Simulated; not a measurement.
# Cr2Se2, a composed functional: a self-consistent calculation at fixed positions

Program: an electronic-structure code (development build), plane waves with its own PAW datasets. The cell is a known structure type with other elements put in, at an estimated volume. It was generated, and needn't be a real material.

## Input

Lengths are in Å, energies in eV and positions fractional. Keys for the starting density, mixing and convergence are left out.

```yaml
crystal:
  lattice:
    - [3.54396497, 0.0, 0.0]
    - [-1.77198249, 3.06916747, 0.0]
    - [0.0, 0.0, 6.19448589]
  atoms:
    - { symbol: Cr, position: [0.0, 0.0, 0.0] }
    - { symbol: Cr, position: [0.0, 0.0, 0.5] }
    - { symbol: Se, position: [0.3333, 0.6667, 0.25] }
    - { symbol: Se, position: [0.6666, 0.3333, 0.75] }
kpoints:
  mp_grid: { grid: [6, 6, 3], shift: [0.0, 0.0, 0.5] }
magnetization:
  spin_polarized: false
scf:
  occupations: { method: fermi_dirac }
  lower_state_search: "off"
hamiltonian:
  pseudopotentials: { kind: paw }
  xc:
    exchange: { pbe: { weight: 1.0, kappa: 0.558, mu: 0.1216 } }
    correlation: { pbe: { weight: 1.0, beta: 0.0454 } }
basis:
  ecutwfc: 420
```

## Result

- Free energy: -17537.8282 eV per cell, -4384.4571 eV per atom (its zero depends on the PAW datasets)
- Energy extrapolated to zero smearing: -17537.6908 eV per cell
- Valence electrons: 60
- k-points at the start of the run: 26
- Spin: not polarised

Electrons near each atom are the smooth valence density's integral over a sphere (radii in Å: Cr 1.40, Se 1.40). The spheres may overlap, only waves up to 11 Å⁻¹ are summed, and the values aren't ionic charges.

| Atom | Electrons |
|---|---|
| Cr 1 | 13.35 |
| Cr 2 | 13.35 |
| Se 3 | 15.23 |
| Se 4 | 15.23 |

Long-wave Fourier components of the smooth valence density, as its integral over the cell times exp(-iG·r), in electrons:

| h k l | d, Å | Re | Im |
|---|---|---|---|
| 0 0 2 | 3.097 | -3.02 | 0.00 |
| 0 1 0 | 3.069 | 8.01 | 0.00 |
| 1 0 0 | 3.069 | 8.00 | 0.00 |
| 1 -1 0 | 3.069 | 8.00 | 0.00 |
| 0 1 1 | 2.750 | 17.7 | 0.00 |
| 0 1 -1 | 2.750 | -17.7 | 0.00 |
| 1 0 1 | 2.750 | -17.7 | -0.01 |
| 1 0 -1 | 2.750 | 17.7 | 0.01 |
| 1 -1 1 | 2.750 | 17.7 | 0.01 |
| 1 -1 -1 | 2.750 | -17.7 | -0.01 |
| 0 1 2 | 2.180 | 22.9 | 0.00 |
| 0 1 -2 | 2.180 | 22.9 | 0.00 |
| 1 0 2 | 2.180 | 22.9 | 0.00 |
| 1 0 -2 | 2.180 | 22.9 | 0.00 |

This state isn't known to be the ground state.
